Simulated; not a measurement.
# Ba8Al8Ge8H8, a composed functional: a self-consistent calculation at fixed positions

Program: an electronic-structure code (development build), plane waves with its own PAW datasets. The cell is strained, with displaced atoms. It was generated, and needn't be a real material.

## Input

Lengths are in Å, energies in eV and positions fractional. Keys for the starting density, mixing and convergence are left out.

```yaml
crystal:
  lattice:
    - [4.449528, 7.729628, -0.002722]
    - [-4.457415, 7.732295, 5.337339]
    - [4.437199, -7.724397, 5.309105]
  atoms:
    - { symbol: Ba, position: [0.002814, 0.994789, 0.002579] }
    - { symbol: Ba, position: [0.008042, 0.496386, 0.501049] }
    - { symbol: Ba, position: [0.99001, 0.750638, 0.251109] }
    - { symbol: Ba, position: [0.994441, 0.249939, 0.75219] }
    - { symbol: Ba, position: [0.499669, 0.99522, 0.994171] }
    - { symbol: Ba, position: [0.507353, 0.498726, 0.501191] }
    - { symbol: Ba, position: [0.493348, 0.748585, 0.247245] }
    - { symbol: Ba, position: [0.506934, 0.253285, 0.746267] }
    - { symbol: Al, position: [0.332538, 0.436691, 0.109888] }
    - { symbol: Al, position: [0.333983, 0.936349, 0.603679] }
    - { symbol: Al, position: [0.330859, 0.185585, 0.35458] }
    - { symbol: Al, position: [0.329054, 0.698068, 0.861125] }
    - { symbol: Al, position: [0.827382, 0.446226, 0.112966] }
    - { symbol: Al, position: [0.8295, 0.941238, 0.60549] }
    - { symbol: Al, position: [0.823365, 0.186944, 0.34888] }
    - { symbol: Al, position: [0.827976, 0.693554, 0.850475] }
    - { symbol: Ge, position: [0.164422, 0.311986, 0.141146] }
    - { symbol: Ge, position: [0.164309, 0.811837, 0.640367] }
    - { symbol: Ge, position: [0.163443, 0.057065, 0.39159] }
    - { symbol: Ge, position: [0.16772, 0.555598, 0.887111] }
    - { symbol: Ge, position: [0.65629, 0.314544, 0.13836] }
    - { symbol: Ge, position: [0.669902, 0.820397, 0.65129] }
    - { symbol: Ge, position: [0.663963, 0.060672, 0.397104] }
    - { symbol: Ge, position: [0.672539, 0.561328, 0.890541] }
    - { symbol: H, position: [0.334116, 0.60335, 0.2735] }
    - { symbol: H, position: [0.331417, 0.108351, 0.76389] }
    - { symbol: H, position: [0.332149, 0.858992, 0.021095] }
    - { symbol: H, position: [0.331955, 0.356527, 0.519417] }
    - { symbol: H, position: [0.827764, 0.607869, 0.267133] }
    - { symbol: H, position: [0.837667, 0.094896, 0.770375] }
    - { symbol: H, position: [0.835147, 0.861204, 0.02819] }
    - { symbol: H, position: [0.832603, 0.344708, 0.509549] }
kpoints:
  mp_grid: { grid: [3, 2, 2], shift: [0.0, 0.0, 0.0] }
magnetization:
  spin_polarized: false
scf:
  occupations: { method: fermi_dirac }
  lower_state_search: "off"
hamiltonian:
  pseudopotentials: { kind: paw }
  xc: { exchange: { pbe: 0.66, rpbe: 0.34 }, correlation: lda }
basis:
  ecutwfc: 420
```

## Result

- Free energy: -87359.7454 eV per cell, -2729.9920 eV per atom (its zero depends on the PAW datasets)
- Energy extrapolated to zero smearing: -87359.7407 eV per cell
- Valence electrons: 224
- k-points at the start of the run: 8
- Spin: not polarised

Electrons near each atom are the smooth valence density's integral over a sphere (radii in Å: Ba 1.40, Al 1.40, Ge 1.40, H 0.66). The spheres may overlap, only waves up to 11 Å⁻¹ are summed, and the values aren't ionic charges.

| Atom | Electrons |
|---|---|
| Ba 1 | 7.38 |
| Ba 2 | 7.36 |
| Ba 3 | 7.37 |
| Ba 4 | 7.36 |
| Ba 5 | 7.38 |
| Ba 6 | 7.37 |
| Ba 7 | 7.37 |
| Ba 8 | 7.37 |
| Al 9 | 2.13 |
| Al 10 | 2.11 |
| Al 11 | 2.10 |
| Al 12 | 2.13 |
| Al 13 | 2.14 |
| Al 14 | 2.19 |
| Al 15 | 2.13 |
| Al 16 | 2.11 |
| Ge 17 | 13.01 |
| Ge 18 | 13.02 |
| Ge 19 | 13.01 |
| Ge 20 | 12.98 |
| Ge 21 | 13.03 |
| Ge 22 | 13.06 |
| Ge 23 | 13.04 |
| Ge 24 | 13.00 |
| H 25 | 0.72 |
| H 26 | 0.71 |
| H 27 | 0.73 |
| H 28 | 0.72 |
| H 29 | 0.74 |
| H 30 | 0.73 |
| H 31 | 0.71 |
| H 32 | 0.73 |

Long-wave Fourier components of the smooth valence density, as its integral over the cell times exp(-iG·r), in electrons:

| h k l | d, Å | Re | Im |
|---|---|---|---|
| 0 1 0 | 8.778 | 0.57 | 0.17 |
| 0 0 1 | 8.745 | 0.14 | 1.29 |
| 1 1 -1 | 7.729 | -0.29 | -0.71 |
| 1 0 0 | 7.712 | 0.00 | 0.79 |
| 0 1 -1 | 7.710 | -1.12 | 0.08 |
| 1 0 -1 | 6.839 | 1.01 | 0.11 |
| 1 1 0 | 6.835 | 0.03 | 1.42 |
| 0 1 1 | 5.323 | -48.8 | -18.0 |
| 1 2 -1 | 5.126 | 0.59 | 0.11 |
| 1 -1 0 | 5.118 | 0.38 | -0.52 |
| 1 1 -2 | 5.115 | -0.41 | 1.28 |
| 1 0 1 | 5.103 | -1.98 | 0.51 |
| 0 2 -1 | 4.636 | -0.28 | 0.40 |
| 0 1 -2 | 4.621 | 1.55 | -1.78 |

This state isn't known to be the ground state.
